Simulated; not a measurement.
# LiIrF6, PBE: a self-consistent calculation at fixed positions

Program: an electronic-structure code (development build), plane waves with its own PAW datasets. The cell is strained, with displaced atoms. It was generated, and needn't be a real material.

## Input

Lengths are in Å, energies in eV and positions fractional. Keys for the starting density, mixing and convergence are left out.

```yaml
crystal:
  lattice:
    - [2.5077, 4.367892, -0.00779]
    - [-2.48536, 4.354994, -0.015886]
    - [-2.485542, 1.435096, 4.469195]
  atoms:
    - { symbol: Li, position: [0.48532, 0.009913, 0.500809] }
    - { symbol: Ir, position: [0.998656, 0.998754, 0.989983] }
    - { symbol: F, position: [0.241469, 0.123008, 0.759005] }
    - { symbol: F, position: [0.624902, 0.493468, 0.743126] }
    - { symbol: F, position: [0.892398, 0.887752, 0.766408] }
    - { symbol: F, position: [0.763296, 0.866935, 0.252204] }
    - { symbol: F, position: [0.340012, 0.531345, 0.236748] }
    - { symbol: F, position: [0.108894, 0.131806, 0.25468] }
kpoints:
  mp_grid: { grid: [4, 5, 4], shift: [0.5, 0.5, 0.5] }
magnetization:
  spin_polarized: false
scf:
  occupations: { method: fermi_dirac }
  lower_state_search: "off"
hamiltonian:
  pseudopotentials: { kind: paw }
  xc: pbe
basis:
  ecutwfc: 420
```

## Result

- Free energy: -16987.7374 eV per cell, -2123.4672 eV per atom (its zero depends on the PAW datasets)
- Energy extrapolated to zero smearing: -16987.5755 eV per cell
- Valence electrons: 62
- k-points at the start of the run: 40
- Spin: not polarised

Electrons near each atom are the smooth valence density's integral over a sphere (radii in Å: Li 1.40, Ir 1.40, F 0.96). The spheres may overlap, only waves up to 11 Å⁻¹ are summed, and the values aren't ionic charges.

| Atom | Electrons |
|---|---|
| Li 1 | 3.55 |
| Ir 2 | 17.37 |
| F 3 | 6.75 |
| F 4 | 6.71 |
| F 5 | 6.86 |
| F 6 | 6.70 |
| F 7 | 6.78 |
| F 8 | 6.69 |

Long-wave Fourier components of the smooth valence density, as the integral over the cell of the density times exp(-iG·r), in electrons:

| h k l | d, Å | Re | Im |
|---|---|---|---|
| 0 0 1 | 4.477 | 11.4 | 0.69 |
| 1 1 0 | 4.155 | 12.1 | 0.08 |
| 1 0 0 | 4.133 | 12.8 | -1.01 |
| 0 1 1 | 4.109 | 12.1 | 1.87 |
| 1 1 1 | 3.649 | 18.6 | 3.16 |
| 1 0 -1 | 3.647 | 18.1 | 0.33 |
| 0 1 0 | 3.645 | 18.2 | 0.57 |
| 1 1 -1 | 2.668 | 5.75 | -0.52 |
| 1 0 1 | 2.657 | 6.35 | -0.72 |
| 0 1 2 | 2.645 | 5.88 | 3.30 |
| 2 1 0 | 2.518 | -2.13 | 0.91 |
| 1 2 1 | 2.507 | -4.17 | 2.10 |
| 1 -1 -1 | 2.497 | -5.01 | -1.22 |
| 0 1 -1 | 2.287 | 4.40 | -0.52 |

This state isn't known to be the ground state.
